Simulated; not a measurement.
# B4In, PBE: a self-consistent calculation at fixed positions

Program: an electronic-structure code (development build), plane waves with its own PAW datasets. The cell is a known structure type with other elements put in, at an estimated volume. It was generated, and needn't be a real material.

## Input

Lengths are in Å, energies in eV and positions fractional. Keys for the starting density, mixing and convergence are left out.

```yaml
crystal:
  lattice:
    - [1.251389, 2.900167, 2.681684]
    - [1.251389, -2.900167, 2.681684]
    - [1.722268, 0.0, -2.681684]
  atoms:
    - { symbol: B, position: [0.5427, 0.8569, 0.2029] }
    - { symbol: B, position: [0.1431, 0.4573, 0.7971] }
    - { symbol: B, position: [0.4573, 0.1431, 0.7971] }
    - { symbol: B, position: [0.8569, 0.5427, 0.2029] }
    - { symbol: In, position: [0.0, 0.0, 0.0] }
kpoints:
  mp_grid: { grid: [5, 5, 7], shift: [0.5, 0.5, 0.0] }
magnetization:
  spin_polarized: false
scf:
  occupations: { method: fermi_dirac }
  lower_state_search: "off"
hamiltonian:
  pseudopotentials: { kind: paw }
  xc: pbe
basis:
  ecutwfc: 420
```

## Result

- Free energy: -6215.6048 eV per cell, -1243.1210 eV per atom (its zero depends on the PAW datasets)
- Energy extrapolated to zero smearing: -6215.5836 eV per cell
- Valence electrons: 25
- k-points at the start of the run: 54
- Spin: not polarised

Electrons near each atom are the smooth valence density's integral over a sphere (radii in Å: B 1.15, In 1.40). The spheres may overlap, only waves up to 11 Å⁻¹ are summed, and the values aren't ionic charges.

| Atom | Electrons |
|---|---|
| B 1 | 3.07 |
| B 2 | 3.07 |
| B 3 | 3.07 |
| B 4 | 3.07 |
| In 5 | 12.24 |

Long-wave Fourier components of the smooth valence density, as its integral over the cell times exp(-iG·r), in electrons:

| h k l | d, Å | Re | Im |
|---|---|---|---|
| 0 1 0 | 3.789 | 7.68 | 0.00 |
| 1 0 0 | 3.789 | 7.68 | 0.00 |
| 1 -1 0 | 2.900 | 5.15 | 0.00 |
| 0 1 -1 | 2.793 | 4.35 | 0.00 |
| 1 0 -1 | 2.793 | 4.35 | 0.00 |
| 0 0 1 | 2.695 | 8.17 | 0.00 |
| 1 1 -1 | 2.682 | 8.30 | 0.00 |
| 1 1 0 | 2.502 | 3.00 | 0.00 |
| 1 -1 1 | 1.974 | 4.46 | 0.00 |
| 1 -1 -1 | 1.974 | 4.46 | 0.00 |
| 0 2 -1 | 1.969 | 4.40 | 0.00 |
| 2 0 -1 | 1.969 | 4.40 | 0.00 |
| 0 2 0 | 1.895 | 4.88 | 0.00 |
| 2 0 0 | 1.895 | 4.88 | 0.00 |

This state isn't known to be the ground state.
